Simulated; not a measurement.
# ZnTe, revPBE: a self-consistent calculation at fixed positions

Program: an electronic-structure code (development build), plane waves with its own PAW datasets. The cell matches entry 1010538 of the Crystallography Open Database, at 0.985 times its volume per atom.

## Input

Lengths are in Å, energies in eV and positions fractional. Keys for the starting density, mixing and convergence are left out.

```yaml
crystal:
  lattice:
    - [0.0, 3.01931651, 3.01931651]
    - [3.01931651, 0.0, 3.01931651]
    - [3.01931651, 3.01931651, 0.0]
  atoms:
    - { symbol: Zn, position: [0.0, 0.0, 0.0] }
    - { symbol: Te, position: [0.25, 0.25, 0.25] }
kpoints:
  mp_grid: { grid: [5, 5, 5], shift: [0.0, 0.0, 0.0] }
magnetization:
  spin_polarized: false
scf:
  occupations: { method: fermi_dirac }
  lower_state_search: "off"
hamiltonian:
  pseudopotentials: { kind: paw }
  xc: revpbe
basis:
  ecutwfc: 420
```

## Result

- Free energy: -10310.0432 eV per cell, -5155.0216 eV per atom (its zero depends on the PAW datasets)
- Energy extrapolated to zero smearing: -10310.0431 eV per cell
- Valence electrons: 28
- k-points at the start of the run: 10
- Spin: not polarised

Electrons near each atom are the smooth valence density's integral over a sphere (radii in Å: Zn 1.40, Te 1.40). The spheres may overlap, only waves up to 11 Å⁻¹ are summed, and the values aren't ionic charges.

| Atom | Electrons |
|---|---|
| Zn 1 | 11.32 |
| Te 2 | 14.30 |

Long-wave Fourier components of the smooth valence density, as its integral over the cell times exp(-iG·r), in electrons:

| h k l | d, Å | Re | Im |
|---|---|---|---|
| 0 0 1 | 3.486 | 9.07 | -10.6 |
| 0 1 0 | 3.486 | 9.07 | -10.6 |
| 1 0 0 | 3.486 | 9.07 | -10.6 |
| 1 1 1 | 3.486 | 9.07 | 10.6 |
| 0 1 1 | 3.019 | -1.02 | 0.00 |
| 1 0 1 | 3.019 | -1.02 | 0.00 |
| 1 1 0 | 3.019 | -1.02 | 0.00 |
| 0 1 -1 | 2.135 | 13.2 | 0.00 |
| 1 0 -1 | 2.135 | 13.2 | 0.00 |
| 1 1 2 | 2.135 | 13.2 | 0.00 |
| 1 2 1 | 2.135 | 13.2 | 0.00 |
| 1 -1 0 | 2.135 | 13.2 | 0.00 |
| 2 1 1 | 2.135 | 13.2 | 0.00 |
| 0 1 2 | 1.821 | 5.84 | 5.19 |

This state isn't known to be the ground state.
